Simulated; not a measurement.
# Se4H3, r2SCAN: a self-consistent calculation at fixed positions

Program: an electronic-structure code (development build), plane waves with its own PAW datasets. The cell is a known structure type with other elements put in, at an estimated volume, with no exact symmetry. It was generated, and needn't be a real material.

## Input

Lengths are in Å, energies in eV and positions fractional. Keys for the starting density, mixing and convergence are left out.

```yaml
crystal:
  lattice:
    - [-0.0285706, 3.56468517, -0.04518848]
    - [6.0073992, -0.04987971, 0.18863615]
    - [-3.03053631, 1.87935978, -5.70549351]
  atoms:
    - { symbol: Se, position: [0.821633, 0.506752, 0.287869] }
    - { symbol: Se, position: [0.155122, 0.497238, 0.754866] }
    - { symbol: H, position: [0.281768, 0.811664, 0.58011] }
    - { symbol: H, position: [0.71605, 0.19559, 0.468692] }
    - { symbol: Se, position: [0.560116, 0.949844, 0.194645] }
    - { symbol: Se, position: [0.570796, 0.054189, 0.783678] }
    - { symbol: H, position: [0.598872, 0.482347, 0.010797] }
kpoints:
  mp_grid: { grid: [5, 4, 3], shift: [0.5, 0.0, 0.5] }
magnetization:
  spin_polarized: false
scf:
  occupations: { method: fermi_dirac, width: 0.0312 }
  lower_state_search: "off"
hamiltonian:
  pseudopotentials: { kind: paw }
  xc: r2scan
basis:
  ecutwfc: 500
```

## Result

- Free energy: -21953.0810 eV per cell, -3136.1544 eV per atom (its zero depends on the PAW datasets)
- Energy extrapolated to zero smearing: -21953.0719 eV per cell
- Valence electrons: 67
- k-points at the start of the run: 31
- Spin: not polarised

Electrons near each atom are the smooth valence density's integral over a sphere (radii in Å: Se 1.40, H 0.66). The spheres may overlap, only waves up to 11 Å⁻¹ are summed, and the values aren't ionic charges.

| Atom | Electrons |
|---|---|
| Se 1 | 14.60 |
| Se 2 | 14.60 |
| H 3 | 0.47 |
| H 4 | 0.47 |
| Se 5 | 14.61 |
| Se 6 | 14.64 |
| H 7 | 0.45 |

Long-wave Fourier components of the smooth valence density, as its integral over the cell times exp(-iG·r), in electrons:

| h k l | d, Å | Re | Im |
|---|---|---|---|
| 0 0 1 | 5.584 | 4.12 | 1.08 |
| 0 1 -1 | 5.365 | -0.13 | 0.20 |
| 0 1 0 | 5.218 | -1.67 | -0.09 |
| 1 0 1 | 3.420 | 12.3 | 1.54 |
| 1 0 0 | 3.370 | -10.4 | 10.4 |
| 0 1 -2 | 3.213 | -1.17 | 8.60 |
| 0 1 1 | 3.118 | 14.2 | 0.37 |
| 1 -1 1 | 3.086 | -16.3 | 0.14 |
| 1 1 0 | 3.044 | -28.4 | 7.40 |
| 0 2 -1 | 3.003 | -7.23 | 0.94 |
| 0 0 2 | 2.792 | -35.4 | 2.66 |
| 1 -1 2 | 2.747 | 31.3 | -7.61 |
| 0 2 -2 | 2.683 | -39.3 | -1.64 |
| 1 1 1 | 2.678 | -27.1 | 5.10 |

This state isn't known to be the ground state.
